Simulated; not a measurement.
# Cu6Se4Ni, PBEsol with spin-orbit coupling: a self-consistent calculation at fixed positions

Program: an electronic-structure code (development build), plane waves with its own PAW datasets. The cell is a crystal's, with a point defect. It was generated, and needn't be a real material.

## Input

Lengths are in Å, energies in eV and positions fractional. Keys for the starting density, mixing and convergence are left out.

```yaml
crystal:
  lattice:
    - [6.360865, 0.033527, -0.027122]
    - [0.033527, 6.440847, 0.010242]
    - [-0.018125, 0.006844, 4.285834]
  atoms:
    - { symbol: Cu, position: [0.998003, 0.001992, 0.002739] }
    - { symbol: Cu, position: [0.498557, 0.502246, 0.989717] }
    - { symbol: Cu, position: [0.649682, 0.840507, 0.218362] }
    - { symbol: Cu, position: [0.858028, 0.353009, 0.776648] }
    - { symbol: Cu, position: [0.356921, 0.152037, 0.210885] }
    - { symbol: Cu, position: [0.156282, 0.652281, 0.776892] }
    - { symbol: Se, position: [0.273152, 0.777317, 0.277738] }
    - { symbol: Se, position: [0.769198, 0.727553, 0.742887] }
    - { symbol: Se, position: [0.720591, 0.228743, 0.267786] }
    - { symbol: Se, position: [0.22374, 0.272346, 0.740185] }
    - { symbol: Ni, position: [0.998891, 0.544392, 0.27419] }
kpoints:
  mp_grid: { grid: [3, 3, 4], shift: [0.5, 0.0, 0.5] }
magnetization:
  noncollinear: true
  spin_orbit: true
scf:
  occupations: { method: fermi_dirac }
hamiltonian:
  pseudopotentials: { kind: paw_fr }
  xc: pbesol
basis:
  ecutwfc: 420
```

## Result

- Free energy: -67037.5817 eV per cell, -6094.3256 eV per atom (its zero depends on the PAW datasets)
- Energy extrapolated to zero smearing: -67037.4562 eV per cell
- Valence electrons: 196
- k-points at the start of the run: 18
- Spin: spinor wavefunctions, with every site's spin moment under 0.01 μB

Electrons near each atom are the smooth valence density's integral over a sphere (radii in Å: Cu 1.40, Se 1.40, Ni 1.38). The spheres may overlap, only waves up to 11 Å⁻¹ are summed, and the values aren't ionic charges.

| Atom | Electrons |
|---|---|
| Cu 1 | 18.61 |
| Cu 2 | 18.63 |
| Cu 3 | 18.75 |
| Cu 4 | 18.86 |
| Cu 5 | 18.76 |
| Cu 6 | 18.90 |
| Se 7 | 15.30 |
| Se 8 | 15.24 |
| Se 9 | 15.21 |
| Se 10 | 15.22 |
| Ni 11 | 17.60 |

Long-wave Fourier components of the smooth valence density, as its integral over the cell times exp(-iG·r), in electrons:

| h k l | d, Å | Re | Im |
|---|---|---|---|
| 0 1 0 | 6.441 | -16.9 | 5.35 |
| 1 0 0 | 6.360 | 15.6 | -0.33 |
| 1 1 0 | 4.550 | -6.36 | 2.88 |
| 1 -1 0 | 4.502 | -5.36 | -3.61 |
| 0 0 1 | 4.286 | 38.2 | -13.9 |
| 0 1 1 | 3.573 | 6.60 | -30.9 |
| 1 0 -1 | 3.568 | -4.30 | -27.8 |
| 0 1 -1 | 3.563 | -1.45 | 27.8 |
| 1 0 1 | 3.540 | -1.52 | 28.4 |
| 0 2 0 | 3.220 | -21.9 | -7.70 |
| 2 0 0 | 3.180 | -15.7 | 0.15 |
| 1 1 -1 | 3.126 | 20.0 | -8.83 |
| 1 -1 -1 | 3.117 | 37.0 | -17.9 |
| 1 1 1 | 3.114 | 29.4 | 7.94 |

This state isn't known to be the ground state.
